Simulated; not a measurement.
# Au2YbSi2, HSE06: a self-consistent calculation at fixed positions

Program: an electronic-structure code (development build), plane waves with its own PAW datasets. The cell is strained, with displaced atoms. It was generated, and needn't be a real material.

## Input

Lengths are in Å, energies in eV and positions fractional. Keys for the starting density, mixing and convergence are left out.

```yaml
crystal:
  lattice:
    - [0.011503, 4.356367, -0.008628]
    - [4.351739, 0.011503, -0.000176]
    - [2.181827, 2.194048, -5.095455]
  atoms:
    - { symbol: Au, position: [0.741143, 0.316004, 0.457185] }
    - { symbol: Au, position: [0.323093, 0.767195, 0.472796] }
    - { symbol: Yb, position: [0.052238, 0.914459, 0.023584], spin: 1.0 }
    - { symbol: Si, position: [0.451098, 0.340966, 0.212717] }
    - { symbol: Si, position: [0.567868, 0.638732, 0.81311] }
kpoints:
  mp_grid: { grid: [3, 3, 2], shift: [0, 0, 0] }
magnetization:
  spin_polarized: true
scf:
  occupations: { method: fermi_dirac, width: 0.0165 }
hamiltonian:
  pseudopotentials: { kind: paw }
  xc: hse06
basis:
  ecutwfc: 420
```

## Result

The hybrid ran on the mesh above. Its free energy and density were then corrected to a 5×5×4 mesh, by adding the change that a PBE run showed between the two meshes.

- Free energy: -41371.3367 eV per cell, -8274.2673 eV per atom (its zero depends on the PAW datasets)
- Valence electrons: 70
- k-points at the start of the run: 10
- Spin: collinear
- Total spin moment of the cell: about 0.1 μB

Electrons near each atom are the smooth valence density's integral over a sphere (radii in Å: Au 1.40, Yb 1.40, Si 1.40). The spheres may overlap, only waves up to 11 Å⁻¹ are summed, and the values aren't ionic charges. The spin moments are the program's own, from other spheres that don't overlap.

| Atom | Electrons | Spin moment, μB |
|---|---|---|
| Au 1 | 18.09 | 0.02 |
| Au 2 | 18.06 | 0.03 |
| Yb 3 | 22.17 | 0.03 |
| Si 4 | 4.00 | 0.01 |
| Si 5 | 3.55 | 0.03 |

Long-wave Fourier components of the smooth valence density, as its integral over the cell times exp(-iG·r), in electrons:

| h k l | d, Å | Re | Im |
|---|---|---|---|
| 0 0 1 | 5.091 | -8.97 | -10.1 |
| 1 0 1 | 4.011 | 23.1 | -8.25 |
| 0 1 1 | 4.002 | 16.8 | 7.18 |
| 0 1 0 | 4.002 | 9.72 | 10.8 |
| 1 0 0 | 3.999 | 7.15 | -4.46 |
| 1 1 1 | 3.087 | -3.98 | 6.59 |
| 1 -1 0 | 3.071 | -9.19 | -14.4 |
| 1 0 2 | 2.683 | 5.98 | -11.0 |
| 0 1 2 | 2.676 | 13.7 | 3.48 |
| 0 1 -1 | 2.676 | 16.3 | 7.89 |
| 1 0 -1 | 2.672 | 19.0 | -4.54 |
| 1 1 2 | 2.643 | 36.0 | -1.83 |
| 1 1 0 | 2.636 | 33.6 | -6.03 |
| 1 -1 1 | 2.633 | 25.4 | -7.72 |

This state isn't known to be the ground state.
